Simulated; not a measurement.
# Cs2Gd2Cd2Te6, r2SCAN: a self-consistent calculation at fixed positions

Program: an electronic-structure code (development build), plane waves with its own PAW datasets. The cell is a slab in vacuum. It was generated, and needn't be a real material.

## Input

Lengths are in Å, energies in eV and positions fractional. Keys for the starting density, mixing and convergence are left out.

```yaml
crystal:
  lattice:
    - [4.54673, 0.0, 0.0]
    - [0.152539, -11.513655, 0.0]
    - [0.0, 0.0, 20.633146]
  atoms:
    - { symbol: Cs, position: [0.920017, 0.757034, 0.128659] }
    - { symbol: Cs, position: [0.357158, 0.232514, 0.121326] }
    - { symbol: Gd, position: [0.416309, 0.508395, 0.313332] }
    - { symbol: Gd, position: [0.378142, 0.999135, 0.328029] }
    - { symbol: Cd, position: [0.90174, 0.767149, 0.347301] }
    - { symbol: Cd, position: [0.924542, 0.250308, 0.302223] }
    - { symbol: Te, position: [0.423214, 0.566001, 0.025247] }
    - { symbol: Te, position: [0.895696, 0.04286, 0.227694] }
    - { symbol: Te, position: [0.926235, 0.47662, 0.22849] }
    - { symbol: Te, position: [0.439821, 0.938101, 0.014819] }
    - { symbol: Te, position: [0.390681, 0.760515, 0.265655] }
    - { symbol: Te, position: [0.378154, 0.263496, 0.371331] }
kpoints:
  mp_grid: { grid: [4, 2, 1], shift: [0.5, 0.0, 0.0] }
magnetization:
  spin_polarized: false
scf:
  occupations: { method: fermi_dirac, width: 0.0472 }
  lower_state_search: standard
hamiltonian:
  pseudopotentials: { kind: paw }
  xc: r2scan
basis:
  ecutwfc: 500
```

## Result

- Free energy: -88560.0973 eV per cell, -7380.0081 eV per atom (its zero depends on the PAW datasets)
- Energy extrapolated to zero smearing: -88560.0164 eV per cell
- Valence electrons: 190
- k-points at the start of the run: 4
- Spin: not polarised

Electrons near each atom are the smooth valence density's integral over a sphere (radii in Å: Cs 1.40, Gd 1.40, Cd 1.40, Te 1.40). The spheres may overlap, only waves up to 11 Å⁻¹ are summed, and the values aren't ionic charges.

| Atom | Electrons |
|---|---|
| Cs 1 | 6.70 |
| Cs 2 | 6.67 |
| Gd 3 | 15.89 |
| Gd 4 | 15.81 |
| Cd 5 | 18.71 |
| Cd 6 | 18.84 |
| Te 7 | 13.89 |
| Te 8 | 14.19 |
| Te 9 | 14.25 |
| Te 10 | 13.89 |
| Te 11 | 14.26 |
| Te 12 | 14.30 |

Long-wave Fourier components of the smooth valence density, as the integral over the cell of the density times exp(-iG·r), in electrons:

| h k l | d, Å | Re | Im |
|---|---|---|---|
| 0 0 1 | 20.633 | 2.78 | -142 |
| 0 1 0 | 11.514 | 2.80 | 6.77 |
| 0 0 2 | 10.317 | -58.6 | 42.2 |
| 0 1 1 | 10.054 | -2.52 | 14.0 |
| 0 1 -1 | 10.054 | 1.23 | 15.3 |
| 0 1 2 | 7.683 | 8.05 | 13.6 |
| 0 1 -2 | 7.683 | -4.56 | 7.15 |
| 0 0 3 | 6.878 | 83.0 | 23.3 |
| 0 1 3 | 5.904 | 3.24 | 6.46 |
| 0 1 -3 | 5.904 | 1.85 | 10.1 |
| 0 2 0 | 5.757 | -0.79 | 2.28 |
| 0 2 1 | 5.545 | 28.0 | 3.94 |
| 0 2 -1 | 5.545 | 25.8 | -13.8 |
| 0 0 4 | 5.158 | 17.9 | -60.4 |

This state isn't known to be the ground state. Spin polarisation was switched off, and a magnetic state may lie much lower.
